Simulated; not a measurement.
# Cl2Ba2H2, PBE: a self-consistent calculation at fixed positions

Program: an electronic-structure code (development build), plane waves with its own PAW datasets. The cell is strained, with displaced atoms. It was generated, and needn't be a real material.

## Input

Lengths are in Å, energies in eV and positions fractional. Keys for the starting density, mixing and convergence are left out.

```yaml
crystal:
  lattice:
    - [4.369455, 0.034821, -0.052116]
    - [0.034821, 4.437254, 0.053616]
    - [-0.085847, 0.088319, 7.105343]
  atoms:
    - { symbol: Cl, position: [0.229372, 0.260798, 0.659842] }
    - { symbol: Cl, position: [0.74618, 0.727544, 0.368847] }
    - { symbol: Ba, position: [0.235215, 0.244544, 0.190669] }
    - { symbol: Ba, position: [0.74302, 0.760743, 0.786064] }
    - { symbol: H, position: [0.776806, 0.241295, 0.985953] }
    - { symbol: H, position: [0.261535, 0.741575, 0.015724] }
kpoints:
  mp_grid: { grid: [4, 4, 3], shift: [0.5, 0.0, 0.5] }
magnetization:
  spin_polarized: false
scf:
  occupations: { method: fermi_dirac }
  lower_state_search: "off"
hamiltonian:
  pseudopotentials: { kind: paw }
  xc: pbe
basis:
  ecutwfc: 420
```

## Result

- Free energy: -14099.2323 eV per cell, -2349.8721 eV per atom (its zero depends on the PAW datasets)
- Energy extrapolated to zero smearing: -14099.2323 eV per cell
- Valence electrons: 36
- k-points at the start of the run: 24
- Spin: not polarised

Electrons near each atom are the smooth valence density's integral over a sphere (radii in Å: Cl 1.28, Ba 1.40, H 0.66). The spheres may overlap, only waves up to 11 Å⁻¹ are summed, and the values aren't ionic charges.

| Atom | Electrons |
|---|---|
| Cl 1 | 6.23 |
| Cl 2 | 6.23 |
| Ba 3 | 7.35 |
| Ba 4 | 7.36 |
| H 5 | 0.66 |
| H 6 | 0.65 |

Long-wave Fourier components of the smooth valence density, as its integral over the cell times exp(-iG·r), in electrons:

| h k l | d, Å | Re | Im |
|---|---|---|---|
| 0 0 1 | 7.102 | -0.89 | 1.03 |
| 0 1 0 | 4.436 | -0.50 | -0.03 |
| 1 0 0 | 4.368 | 0.91 | 0.06 |
| 0 1 1 | 3.805 | -1.09 | -0.94 |
| 1 0 -1 | 3.762 | 2.11 | -1.35 |
| 0 1 -1 | 3.721 | 2.49 | -1.68 |
| 1 0 1 | 3.681 | -2.09 | -1.33 |
| 0 0 2 | 3.551 | -7.66 | -0.69 |
| 1 1 0 | 3.138 | -13.2 | -1.35 |
| 1 -1 0 | 3.087 | 12.9 | 1.19 |
| 1 1 1 | 2.870 | 3.13 | -0.32 |
| 1 1 -1 | 2.870 | 4.45 | 0.82 |
| 1 -1 -1 | 2.868 | -2.74 | -0.13 |
| 0 1 2 | 2.806 | -9.26 | 0.41 |

This state isn't known to be the ground state.
